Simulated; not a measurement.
# Ga2F6, a composed functional: a self-consistent calculation at fixed positions

Program: an electronic-structure code (development build), plane waves with its own PAW datasets. The cell is disordered. It was generated, and needn't be a real material.

## Input

Lengths are in Å, energies in eV and positions fractional. Keys for the starting density, mixing and convergence are left out.

```yaml
crystal:
  lattice:
    - [5.700244, 0.365275, -0.643107]
    - [-0.457305, 3.880371, -0.112588]
    - [0.812811, -0.668704, 4.232245]
  atoms:
    - { symbol: Ga, position: [0.664768, 0.558961, 0.396728] }
    - { symbol: Ga, position: [0.438404, 0.922643, 0.016119] }
    - { symbol: F, position: [0.078132, 0.27374, 0.896384] }
    - { symbol: F, position: [0.385212, 0.344825, 0.732265] }
    - { symbol: F, position: [0.19799, 0.381174, 0.320144] }
    - { symbol: F, position: [0.754053, 0.287274, 0.824528] }
    - { symbol: F, position: [0.901088, 0.060111, 0.318063] }
    - { symbol: F, position: [0.940345, 0.7311, 0.918727] }
kpoints:
  mp_grid: { grid: [3, 5, 4], shift: [0.0, 0.5, 0.0] }
magnetization:
  spin_polarized: false
scf:
  occupations: { method: fermi_dirac }
  lower_state_search: "off"
hamiltonian:
  pseudopotentials: { kind: paw }
  xc: { exchange: { b88: 0.89, rpbe: 0.11 }, correlation: lyp }
basis:
  ecutwfc: 420
```

## Result

- Free energy: -12436.4203 eV per cell, -1554.5525 eV per atom (its zero depends on the PAW datasets)
- Energy extrapolated to zero smearing: -12436.2874 eV per cell
- Valence electrons: 68
- k-points at the start of the run: 31
- Spin: not polarised

Electrons near each atom are the smooth valence density's integral over a sphere (radii in Å: Ga 1.40, F 0.96). The spheres may overlap, only waves up to 11 Å⁻¹ are summed, and the values aren't ionic charges.

| Atom | Electrons |
|---|---|
| Ga 1 | 11.42 |
| Ga 2 | 11.47 |
| F 3 | 6.46 |
| F 4 | 6.59 |
| F 5 | 6.53 |
| F 6 | 6.57 |
| F 7 | 6.54 |
| F 8 | 6.50 |

Long-wave Fourier components of the smooth valence density, as its integral over the cell times exp(-iG·r), in electrons:

| h k l | d, Å | Re | Im |
|---|---|---|---|
| 1 0 0 | 5.731 | -1.67 | 4.58 |
| 0 0 1 | 4.264 | 9.17 | -0.22 |
| 0 1 0 | 3.826 | -5.60 | -8.66 |
| 1 0 1 | 3.520 | 3.42 | -6.94 |
| 1 0 -1 | 3.330 | -0.42 | -5.74 |
| 1 -1 0 | 3.238 | 6.72 | 2.42 |
| 0 1 -1 | 3.180 | 5.80 | 4.41 |
| 1 1 0 | 3.129 | -5.02 | -7.37 |
| 1 -1 1 | 2.872 | -9.47 | -5.25 |
| 2 0 0 | 2.866 | 1.84 | 4.80 |
| 1 1 -1 | 2.697 | -2.86 | -1.93 |
| 0 1 1 | 2.602 | 18.2 | 0.94 |
| 2 0 1 | 2.445 | 6.37 | 13.2 |
| 1 1 1 | 2.378 | -13.9 | -1.56 |

This state isn't known to be the ground state.
